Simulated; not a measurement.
# H2Ir2Zr2, r2SCAN: a self-consistent calculation at fixed positions

Program: an electronic-structure code (development build), plane waves with its own PAW datasets. The cell is a known structure type with other elements put in, at an estimated volume. It was generated, and needn't be a real material.

## Input

Lengths are in Å, energies in eV and positions fractional. Keys for the starting density, mixing and convergence are left out.

```yaml
crystal:
  lattice:
    - [3.445671, 0.0, 0.0]
    - [1.722836, -5.276984, 0.0]
    - [0.0, 0.0, -4.157934]
  atoms:
    - { symbol: H, position: [0.2152, 0.5696, 0.75] }
    - { symbol: H, position: [0.7848, 0.4304, 0.25] }
    - { symbol: Ir, position: [0.571, 0.858, 0.75] }
    - { symbol: Ir, position: [0.429, 0.142, 0.25] }
    - { symbol: Zr, position: [0.86, 0.28, 0.75] }
    - { symbol: Zr, position: [0.14, 0.72, 0.25] }
kpoints:
  mp_grid: { grid: [6, 4, 4], shift: [0.0, 0.5, 0.0] }
magnetization:
  spin_polarized: false
scf:
  occupations: { method: fermi_dirac }
  lower_state_search: "off"
hamiltonian:
  pseudopotentials: { kind: paw }
  xc: r2scan
basis:
  ecutwfc: 500
```

## Result

- Free energy: -32322.6105 eV per cell, -5387.1018 eV per atom (its zero depends on the PAW datasets)
- Energy extrapolated to zero smearing: -32322.5768 eV per cell
- Valence electrons: 60
- k-points at the start of the run: 36
- Spin: not polarised

Electrons near each atom are the smooth valence density's integral over a sphere (radii in Å: H 0.66, Ir 1.40, Zr 1.40). The spheres may overlap, only waves up to 11 Å⁻¹ are summed, and the values aren't ionic charges.

| Atom | Electrons |
|---|---|
| H 1 | 0.65 |
| H 2 | 0.65 |
| Ir 3 | 16.33 |
| Ir 4 | 16.33 |
| Zr 5 | 10.14 |
| Zr 6 | 10.14 |

Long-wave Fourier components of the smooth valence density, as its integral over the cell times exp(-iG·r), in electrons:

| h k l | d, Å | Re | Im |
|---|---|---|---|
| 0 1 0 | 5.277 | 12.8 | 0.00 |
| 1 1 0 | 3.276 | -11.0 | 0.00 |
| 1 0 0 | 3.276 | -11.0 | 0.00 |
| 0 1 1 | 3.266 | -4.68 | 0.00 |
| 0 1 -1 | 3.266 | 4.68 | 0.00 |
| 0 2 0 | 2.639 | -12.2 | 0.00 |
| 1 0 1 | 2.573 | -13.5 | 0.00 |
| 1 0 -1 | 2.573 | 13.5 | 0.00 |
| 1 1 1 | 2.573 | 13.5 | 0.00 |
| 1 1 -1 | 2.573 | -13.5 | 0.00 |
| 1 2 0 | 2.462 | -12.2 | 0.00 |
| 1 -1 0 | 2.462 | -12.2 | 0.00 |
| 0 2 1 | 2.228 | -15.4 | 0.00 |
| 0 2 -1 | 2.228 | 15.4 | 0.00 |

This state isn't known to be the ground state.
